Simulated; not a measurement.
# CoCeGe3, a composed functional: a self-consistent calculation at fixed positions

Program: an electronic-structure code (development build), plane waves with its own PAW datasets. The cell matches entry 1527922 of the Crystallography Open Database, at 1.050 times its volume per atom.

## Input

Lengths are in Å, energies in eV and positions fractional. Keys for the starting density, mixing and convergence are left out.

```yaml
crystal:
  lattice:
    - [0.0, 4.389813, 0.0]
    - [4.389813, 0.0, 0.0]
    - [2.194907, 2.194907, -4.995252]
  atoms:
    - { symbol: Co, position: [0.0, 0.0, 0.0] }
    - { symbol: Ce, position: [0.3344, 0.3344, 0.3312] }
    - { symbol: Ge, position: [0.7707, 0.7707, 0.4586] }
    - { symbol: Ge, position: [0.5985, 0.0985, 0.803] }
    - { symbol: Ge, position: [0.0985, 0.5985, 0.803] }
kpoints:
  mp_grid: { grid: [3, 3, 2], shift: [0, 0, 0] }
magnetization:
  spin_polarized: false
scf:
  occupations: { method: fermi_dirac, width: 0.0259 }
hamiltonian:
  pseudopotentials: { kind: paw }
  xc:
    exchange: pbe
    correlation: pbe
    exx: { coeff: 0.154, omega: 0.306 }
basis:
  ecutwfc: 420
```

## Result

The hybrid ran on the mesh above. Its free energy and density were then corrected to a 5×5×4 mesh, by adding the change that a PBE run showed between the two meshes.

- Free energy: -24590.9615 eV per cell, -4918.1923 eV per atom (its zero depends on the PAW datasets)
- Valence electrons: 71
- k-points at the start of the run: 8
- Spin: not polarised

Electrons near each atom are the smooth valence density's integral over a sphere (radii in Å: Co 1.39, Ce 1.40, Ge 1.40). The spheres may overlap, only waves up to 11 Å⁻¹ are summed, and the values aren't ionic charges.

| Atom | Electrons |
|---|---|
| Co 1 | 16.92 |
| Ce 2 | 9.28 |
| Ge 3 | 13.02 |
| Ge 4 | 12.95 |
| Ge 5 | 12.95 |

Long-wave Fourier components of the smooth valence density, as its integral over the cell times exp(-iG·r), in electrons:

| h k l | d, Å | Re | Im |
|---|---|---|---|
| 0 0 1 | 4.995 | 7.42 | 12.4 |
| 0 1 0 | 4.019 | 12.4 | 5.26 |
| 0 1 1 | 4.019 | 12.4 | -5.26 |
| 1 0 0 | 4.019 | 12.4 | 5.26 |
| 1 0 1 | 4.019 | 12.4 | -5.26 |
| 1 1 1 | 3.104 | 7.76 | 0.00 |
| 1 -1 0 | 3.104 | 7.76 | 0.00 |
| 0 1 2 | 2.653 | 11.9 | 8.36 |
| 0 1 -1 | 2.653 | 11.9 | -8.36 |
| 1 0 2 | 2.653 | 11.9 | 8.36 |
| 1 0 -1 | 2.653 | 11.9 | -8.36 |
| 1 1 0 | 2.636 | -4.41 | 22.1 |
| 1 -1 1 | 2.636 | -4.41 | -22.2 |
| 1 -1 -1 | 2.636 | -4.41 | 22.2 |

This state isn't known to be the ground state.
